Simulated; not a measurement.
# Pt4Si4Tm2, r2SCAN: a self-consistent calculation at fixed positions

Program: an electronic-structure code (development build), plane waves with its own PAW datasets. The cell is a slab in vacuum. It was generated, and needn't be a real material.

## Input

Lengths are in Å, energies in eV and positions fractional. Keys for the starting density, mixing and convergence are left out.

```yaml
crystal:
  lattice:
    - [4.077917, 0.0, 0.0]
    - [2.123849, -5.383977, 0.0]
    - [0.0, 0.0, 23.85902812]
  atoms:
    - { symbol: Pt, position: [0.783425, 0.534642, 0.35625927] }
    - { symbol: Pt, position: [0.441916, 0.867413, 0.52703936] }
    - { symbol: Pt, position: [0.074543, 0.724034, 0.45113692] }
    - { symbol: Pt, position: [0.951558, 0.983057, 0.59688084] }
    - { symbol: Si, position: [0.322105, 0.391502, 0.38753795] }
    - { symbol: Si, position: [0.176323, 0.58696, 0.55057681] }
    - { symbol: Si, position: [0.532428, 0.850348, 0.41673022] }
    - { symbol: Si, position: [0.431201, 0.146771, 0.59090192] }
    - { symbol: Tm, position: [0.888275, 0.270463, 0.48252629] }
    - { symbol: Tm, position: [0.666413, 0.585273, 0.64374073] }
kpoints:
  mp_grid: { grid: [5, 4, 1], shift: [0.0, 0.0, 0.0] }
magnetization:
  spin_polarized: false
scf:
  occupations: { method: fermi_dirac }
  lower_state_search: standard
hamiltonian:
  pseudopotentials: { kind: paw }
  xc: r2scan
efield:
  axis: 3
  dipole_correction: true
basis:
  ecutwfc: 500
```

## Result

- Free energy: -78550.0837 eV per cell, -7855.0084 eV per atom (its zero depends on the PAW datasets)
- Energy extrapolated to zero smearing: -78549.7292 eV per cell
- Valence electrons: 134
- k-points at the start of the run: 11
- Spin: not polarised

Electrons near each atom are the smooth valence density's integral over a sphere (radii in Å: Pt 1.40, Si 1.40, Tm 1.40). The spheres may overlap, only waves up to 11 Å⁻¹ are summed, and the values aren't ionic charges.

| Atom | Electrons |
|---|---|
| Pt 1 | 17.25 |
| Pt 2 | 17.51 |
| Pt 3 | 17.48 |
| Pt 4 | 17.60 |
| Si 5 | 3.81 |
| Si 6 | 3.79 |
| Si 7 | 3.93 |
| Si 8 | 4.68 |
| Tm 9 | 20.87 |
| Tm 10 | 20.80 |

Long-wave Fourier components of the smooth valence density, as its integral over the cell times exp(-iG·r), in electrons:

| h k l | d, Å | Re | Im |
|---|---|---|---|
| 0 0 1 | 23.859 | -110 | 8.03 |
| 0 0 2 | 11.930 | 56.1 | -10.8 |
| 0 0 3 | 7.953 | -5.81 | 6.11 |
| 0 0 4 | 5.965 | -13.6 | 3.87 |
| 0 1 0 | 5.384 | -12.5 | 21.2 |
| 0 1 1 | 5.252 | -2.00 | -4.91 |
| 0 1 -1 | 5.252 | 8.18 | -25.8 |
| 0 1 2 | 4.907 | 22.6 | -15.7 |
| 0 1 -2 | 4.907 | 10.2 | 19.5 |
| 0 0 5 | 4.772 | 1.47 | -14.2 |
| 0 1 3 | 4.458 | -30.5 | 30.0 |
| 0 1 -3 | 4.458 | -24.9 | -9.52 |
| 0 1 4 | 3.997 | 17.5 | -31.5 |
| 0 1 -4 | 3.997 | 21.0 | 2.77 |

This state isn't known to be the ground state.
